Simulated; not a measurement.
# Co4N2, r2SCAN: a self-consistent calculation at fixed positions

Program: an electronic-structure code (development build), plane waves with its own PAW datasets. The cell is strained, with displaced atoms. It was generated, and needn't be a real material.

## Input

Lengths are in Å, energies in eV and positions fractional. Keys for the starting density, mixing and convergence are left out.

```yaml
crystal:
  lattice:
    - [2.914851, 0.022364, -0.013709]
    - [0.036097, 4.6902, -0.048584]
    - [-0.02087, -0.045828, 4.465789]
  atoms:
    - { symbol: Co, position: [0.009408, 0.313949, 0.258032] }
    - { symbol: Co, position: [0.495246, 0.184261, 0.778109] }
    - { symbol: Co, position: [0.046838, 0.659883, 0.743847] }
    - { symbol: Co, position: [0.518882, 0.856923, 0.257871] }
    - { symbol: "N", position: [0.031007, 0.983435, 0.981222] }
    - { symbol: "N", position: [0.504546, 0.523372, 0.508393] }
kpoints:
  mp_grid: { grid: [6, 4, 4], shift: [0.0, 0.0, 0.0] }
magnetization:
  spin_polarized: false
scf:
  occupations: { method: fermi_dirac }
  lower_state_search: "off"
hamiltonian:
  pseudopotentials: { kind: paw }
  xc: r2scan
basis:
  ecutwfc: 500
```

## Result

- Free energy: -21293.5176 eV per cell, -3548.9196 eV per atom (its zero depends on the PAW datasets)
- Energy extrapolated to zero smearing: -21293.4109 eV per cell
- Valence electrons: 78
- k-points at the start of the run: 52
- Spin: not polarised

Electrons near each atom are the smooth valence density's integral over a sphere (radii in Å: Co 1.39, N 1.02). The spheres may overlap, only waves up to 11 Å⁻¹ are summed, and the values aren't ionic charges.

| Atom | Electrons |
|---|---|
| Co 1 | 16.94 |
| Co 2 | 17.08 |
| Co 3 | 17.47 |
| Co 4 | 17.03 |
| N 5 | 5.04 |
| N 6 | 5.00 |

Long-wave Fourier components of the smooth valence density, as the integral over the cell of the density times exp(-iG·r), in electrons:

| h k l | d, Å | Re | Im |
|---|---|---|---|
| 0 1 0 | 4.689 | 1.46 | -2.09 |
| 0 0 1 | 4.465 | 0.52 | 0.48 |
| 0 1 -1 | 3.267 | 9.01 | 2.04 |
| 0 1 1 | 3.201 | 6.67 | -7.19 |
| 1 0 0 | 2.914 | -0.54 | -3.82 |
| 1 1 0 | 2.492 | -15.4 | 2.30 |
| 1 -1 0 | 2.459 | -17.0 | 1.90 |
| 1 0 -1 | 2.451 | -1.32 | -0.40 |
| 1 0 1 | 2.430 | 7.25 | -0.74 |
| 0 2 0 | 2.345 | -16.9 | 0.36 |
| 0 0 2 | 2.232 | -36.3 | 5.23 |
| 1 1 -1 | 2.194 | 35.6 | -2.90 |
| 1 1 1 | 2.159 | -35.3 | 7.38 |
| 1 -1 1 | 2.156 | 34.3 | -5.59 |

This state isn't known to be the ground state. Spin polarisation was switched off, and a magnetic state may lie much lower.
